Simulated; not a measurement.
# Ti2Sb4, a composed functional: a self-consistent calculation at fixed positions

Program: an electronic-structure code (development build), plane waves with its own PAW datasets. The cell is a known structure type with other elements put in, then strained and with its atoms displaced. It was generated, and needn't be a real material.

## Input

Lengths are in Å, energies in eV and positions fractional. Keys for the starting density, mixing and convergence are left out.

```yaml
crystal:
  lattice:
    - [3.809179, 0.103568, 0.000167]
    - [0.103568, 3.673855, -0.084793]
    - [0.00037, -0.188122, 8.565357]
  atoms:
    - { symbol: Ti, position: [0.246061, 0.244996, 0.247114] }
    - { symbol: Ti, position: [0.755697, 0.766534, 0.747107] }
    - { symbol: Sb, position: [0.742203, 0.255564, 0.991103] }
    - { symbol: Sb, position: [0.24585, 0.75938, 0.001257] }
    - { symbol: Sb, position: [0.268659, 0.250373, 0.607575] }
    - { symbol: Sb, position: [0.738232, 0.756484, 0.382849] }
kpoints:
  mp_grid: { grid: [5, 5, 2], shift: [0.0, 0.0, 0.0] }
magnetization:
  spin_polarized: false
scf:
  occupations: { method: gaussian, width: 0.0722 }
  lower_state_search: "off"
hamiltonian:
  pseudopotentials: { kind: paw }
  xc: { exchange: slater, correlation: pbe }
basis:
  ecutwfc: 420
```

## Result

- Free energy: -29968.4311 eV per cell, -4994.7385 eV per atom (its zero depends on the PAW datasets)
- Energy extrapolated to zero smearing: -29968.4289 eV per cell
- Valence electrons: 84
- k-points at the start of the run: 26
- Spin: not polarised

Electrons near each atom are the smooth valence density's integral over a sphere (radii in Å: Ti 1.40, Sb 1.40). The spheres may overlap, only waves up to 11 Å⁻¹ are summed, and the values aren't ionic charges.

| Atom | Electrons |
|---|---|
| Ti 1 | 10.96 |
| Ti 2 | 10.96 |
| Sb 3 | 13.64 |
| Sb 4 | 13.64 |
| Sb 5 | 13.15 |
| Sb 6 | 13.16 |

Long-wave Fourier components of the smooth valence density, as its integral over the cell times exp(-iG·r), in electrons:

| h k l | d, Å | Re | Im |
|---|---|---|---|
| 0 0 1 | 8.559 | 6.54 | 0.03 |
| 0 0 2 | 4.279 | 7.56 | 0.62 |
| 1 0 0 | 3.805 | -1.73 | 0.03 |
| 0 1 0 | 3.667 | 1.80 | -0.06 |
| 1 0 1 | 3.479 | -2.84 | -0.14 |
| 1 0 -1 | 3.474 | 5.27 | 0.21 |
| 0 1 -1 | 3.427 | 2.62 | -0.17 |
| 0 1 1 | 3.317 | -2.62 | 0.37 |
| 0 0 3 | 2.853 | 25.6 | 2.01 |
| 0 1 -2 | 2.849 | 14.9 | -1.21 |
| 1 0 2 | 2.846 | -18.6 | -0.77 |
| 1 0 -2 | 2.841 | 16.8 | -1.34 |
| 0 1 2 | 2.724 | -15.7 | -0.62 |
| 1 1 0 | 2.716 | -13.2 | 1.10 |

This state isn't known to be the ground state.
